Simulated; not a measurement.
# YOs2Si2, PBE: a self-consistent calculation at fixed positions

Program: an electronic-structure code (development build), plane waves with its own PAW datasets. The cell is strained, with displaced atoms. It was generated, and needn't be a real material.

## Input

Lengths are in Å, energies in eV and positions fractional. Keys for the starting density, mixing and convergence are left out.

```yaml
crystal:
  lattice:
    - [0.009694, 4.224335, 0.008757]
    - [4.222856, 0.009694, 0.010849]
    - [2.103563, 2.106754, -4.95421]
  atoms:
    - { symbol: "Y", position: [0.984852, 0.989171, 0.988742] }
    - { symbol: Os, position: [0.740567, 0.247495, 0.534227] }
    - { symbol: Os, position: [0.279605, 0.713306, 0.512038] }
    - { symbol: Si, position: [0.362185, 0.412201, 0.253393] }
    - { symbol: Si, position: [0.653595, 0.658063, 0.720215] }
kpoints:
  mp_grid: { grid: [5, 5, 4], shift: [0.5, 0.5, 0.5] }
magnetization:
  spin_polarized: false
scf:
  occupations: { method: fermi_dirac }
  lower_state_search: "off"
hamiltonian:
  pseudopotentials: { kind: paw }
  xc: pbe
basis:
  ecutwfc: 420
```

## Result

- Free energy: -27891.8447 eV per cell, -5578.3689 eV per atom (its zero depends on the PAW datasets)
- Energy extrapolated to zero smearing: -27891.7968 eV per cell
- Valence electrons: 51
- k-points at the start of the run: 50
- Spin: not polarised

Electrons near each atom are the smooth valence density's integral over a sphere (radii in Å: Y 1.40, Os 1.40, Si 1.40). The spheres may overlap, only waves up to 11 Å⁻¹ are summed, and the values aren't ionic charges.

| Atom | Electrons |
|---|---|
| Y 1 | 8.82 |
| Os 2 | 15.11 |
| Os 3 | 15.16 |
| Si 4 | 3.83 |
| Si 5 | 4.31 |

Long-wave Fourier components of the smooth valence density, as its integral over the cell times exp(-iG·r), in electrons:

| h k l | d, Å | Re | Im |
|---|---|---|---|
| 0 0 1 | 4.964 | -18.0 | 4.30 |
| 0 1 0 | 3.893 | 1.69 | 0.77 |
| 1 0 0 | 3.893 | 1.63 | 0.96 |
| 1 0 1 | 3.881 | 5.07 | 0.80 |
| 0 1 1 | 3.879 | 8.41 | 1.16 |
| 1 1 1 | 2.993 | -10.9 | 2.36 |
| 1 -1 0 | 2.980 | -10.1 | 3.88 |
| 0 1 -1 | 2.611 | 5.94 | -0.18 |
| 1 0 -1 | 2.610 | 8.51 | 0.21 |
| 1 0 2 | 2.600 | 5.48 | 1.04 |
| 0 1 2 | 2.598 | 1.62 | 1.45 |
| 1 1 0 | 2.571 | 19.2 | 1.65 |
| 1 1 2 | 2.556 | 18.4 | -2.10 |
| 1 -1 1 | 2.555 | 18.2 | -4.47 |

This state isn't known to be the ground state.
